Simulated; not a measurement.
# Fe4Cr4Ge4, PBE: a self-consistent calculation at fixed positions

Program: an electronic-structure code (development build), plane waves with its own PAW datasets. The cell is a known structure type with other elements put in, at an estimated volume. It was generated, and needn't be a real material.

## Input

Lengths are in Å, energies in eV and positions fractional. Keys for the starting density, mixing and convergence are left out.

```yaml
crystal:
  lattice:
    - [5.797662, 0.0, 0.0]
    - [0.0, 3.547378, 0.0]
    - [0.0, 0.0, 6.617664]
  atoms:
    - { symbol: Fe, position: [0.1448, 0.25, 0.5613] }
    - { symbol: Fe, position: [0.3552, 0.75, 0.0613] }
    - { symbol: Fe, position: [0.6448, 0.25, 0.9387] }
    - { symbol: Fe, position: [0.8552, 0.75, 0.4387] }
    - { symbol: Cr, position: [0.0272, 0.25, 0.1715] }
    - { symbol: Cr, position: [0.4728, 0.75, 0.6715] }
    - { symbol: Cr, position: [0.5272, 0.25, 0.3285] }
    - { symbol: Cr, position: [0.9728, 0.75, 0.8285] }
    - { symbol: Ge, position: [0.7667, 0.25, 0.6237] }
    - { symbol: Ge, position: [0.7333, 0.75, 0.1237] }
    - { symbol: Ge, position: [0.2667, 0.25, 0.8763] }
    - { symbol: Ge, position: [0.2333, 0.75, 0.3763] }
kpoints:
  mp_grid: { grid: [3, 5, 3], shift: [0.0, 0.5, 0.5] }
magnetization:
  spin_polarized: false
scf:
  occupations: { method: fermi_dirac }
  lower_state_search: "off"
hamiltonian:
  pseudopotentials: { kind: paw }
  xc: pbe
basis:
  ecutwfc: 420
```

## Result

- Free energy: -48610.1507 eV per cell, -4050.8459 eV per atom (its zero depends on the PAW datasets)
- Energy extrapolated to zero smearing: -48609.8611 eV per cell
- Valence electrons: 176
- k-points at the start of the run: 12
- Spin: not polarised

Electrons near each atom are the smooth valence density's integral over a sphere (radii in Å: Fe 1.40, Cr 1.40, Ge 1.40). The spheres may overlap, only waves up to 11 Å⁻¹ are summed, and the values aren't ionic charges.

| Atom | Electrons |
|---|---|
| Fe 1 | 16.72 |
| Fe 2 | 16.72 |
| Fe 3 | 16.72 |
| Fe 4 | 16.72 |
| Cr 5 | 13.74 |
| Cr 6 | 13.74 |
| Cr 7 | 13.74 |
| Cr 8 | 13.74 |
| Ge 9 | 14.19 |
| Ge 10 | 14.19 |
| Ge 11 | 14.19 |
| Ge 12 | 14.19 |

Long-wave Fourier components of the smooth valence density, as the integral over the cell of the density times exp(-iG·r), in electrons:

| h k l | d, Å | Re | Im |
|---|---|---|---|
| 1 0 1 | 4.361 | -13.0 | 0.00 |
| 1 0 -1 | 4.361 | -13.0 | 0.00 |
| 0 0 2 | 3.309 | 13.6 | 0.00 |
| 0 1 1 | 3.127 | 11.6 | 0.00 |
| 0 1 -1 | 3.127 | -11.6 | 0.00 |
| 2 0 0 | 2.899 | -13.8 | 0.00 |
| 1 0 2 | 2.874 | 7.74 | 0.00 |
| 1 0 -2 | 2.874 | -7.74 | 0.00 |
| 1 1 1 | 2.752 | 2.94 | 0.00 |
| 1 1 -1 | 2.752 | 2.94 | 0.00 |
| 1 -1 1 | 2.752 | -2.94 | 0.00 |
| 1 -1 -1 | 2.752 | -2.94 | 0.00 |
| 2 0 1 | 2.655 | 0.12 | 0.00 |
| 2 0 -1 | 2.655 | -0.12 | 0.00 |

This state isn't known to be the ground state. Spin polarisation was switched off, and a magnetic state may lie much lower.
